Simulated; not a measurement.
# Bi2YIO3, LDA with spin-orbit coupling: a self-consistent calculation at fixed positions

Program: an electronic-structure code (development build), plane waves with its own PAW datasets. The cell is a crystal's, with a point defect. It was generated, and needn't be a real material.

## Input

Lengths are in Å, energies in eV and positions fractional. Keys for the starting density, mixing and convergence are left out.

```yaml
crystal:
  lattice:
    - [3.842487, 0.003088, 0.006164]
    - [0.003088, 3.847134, -0.031295]
    - [0.015107, -0.076693, 9.339201]
  atoms:
    - { symbol: Bi, position: [0.504421, 0.493227, 0.745689] }
    - { symbol: Bi, position: [0.493548, 0.507873, 0.265766] }
    - { symbol: "Y", position: [0.005249, 0.987696, 0.001832] }
    - { symbol: I, position: [0.999941, 0.013501, 0.499335] }
    - { symbol: O, position: [0.476312, 0.996461, 0.858218] }
    - { symbol: O, position: [0.992185, 0.49767, 0.855529] }
    - { symbol: O, position: [0.493392, 0.982619, 0.14614] }
kpoints:
  mp_grid: { grid: [5, 5, 2], shift: [0.5, 0.5, 0.0] }
magnetization:
  noncollinear: true
  spin_orbit: true
scf:
  occupations: { method: fermi_dirac, width: 0.0112 }
hamiltonian:
  pseudopotentials: { kind: paw_fr }
  xc: lda
basis:
  ecutwfc: 420
```

## Result

- Free energy: -37025.9719 eV per cell, -5289.4246 eV per atom (its zero depends on the PAW datasets)
- Energy extrapolated to zero smearing: -37025.9710 eV per cell
- Valence electrons: 76
- k-points at the start of the run: 26
- Spin: spinor wavefunctions, with every site's spin moment under 0.01 μB

Electrons near each atom are the smooth valence density's integral over a sphere (radii in Å: Bi 1.40, Y 1.40, I 1.40, O 0.95). The spheres may overlap, only waves up to 11 Å⁻¹ are summed, and the values aren't ionic charges.

| Atom | Electrons |
|---|---|
| Bi 1 | 12.92 |
| Bi 2 | 12.86 |
| Y 3 | 8.94 |
| I 4 | 15.12 |
| O 5 | 5.71 |
| O 6 | 5.70 |
| O 7 | 5.67 |

Long-wave Fourier components of the smooth valence density, as its integral over the cell times exp(-iG·r), in electrons:

| h k l | d, Å | Re | Im |
|---|---|---|---|
| 0 0 1 | 9.338 | 3.00 | 4.34 |
| 0 0 2 | 4.669 | -4.65 | 6.81 |
| 0 1 0 | 3.847 | 4.19 | 0.14 |
| 1 0 0 | 3.842 | -5.72 | -1.07 |
| 0 1 -1 | 3.577 | -2.22 | 5.71 |
| 1 0 1 | 3.558 | -7.55 | 3.21 |
| 1 0 -1 | 3.549 | -6.75 | -4.44 |
| 0 1 1 | 3.537 | 0.24 | -2.12 |
| 0 0 3 | 3.113 | -14.4 | 1.69 |
| 0 1 -2 | 2.993 | 29.6 | 4.73 |
| 1 0 2 | 2.972 | 31.9 | 3.31 |
| 1 0 -2 | 2.962 | 31.2 | -3.16 |
| 0 1 2 | 2.945 | 29.8 | -5.89 |
| 1 1 0 | 2.721 | 15.4 | -2.15 |

This state isn't known to be the ground state.
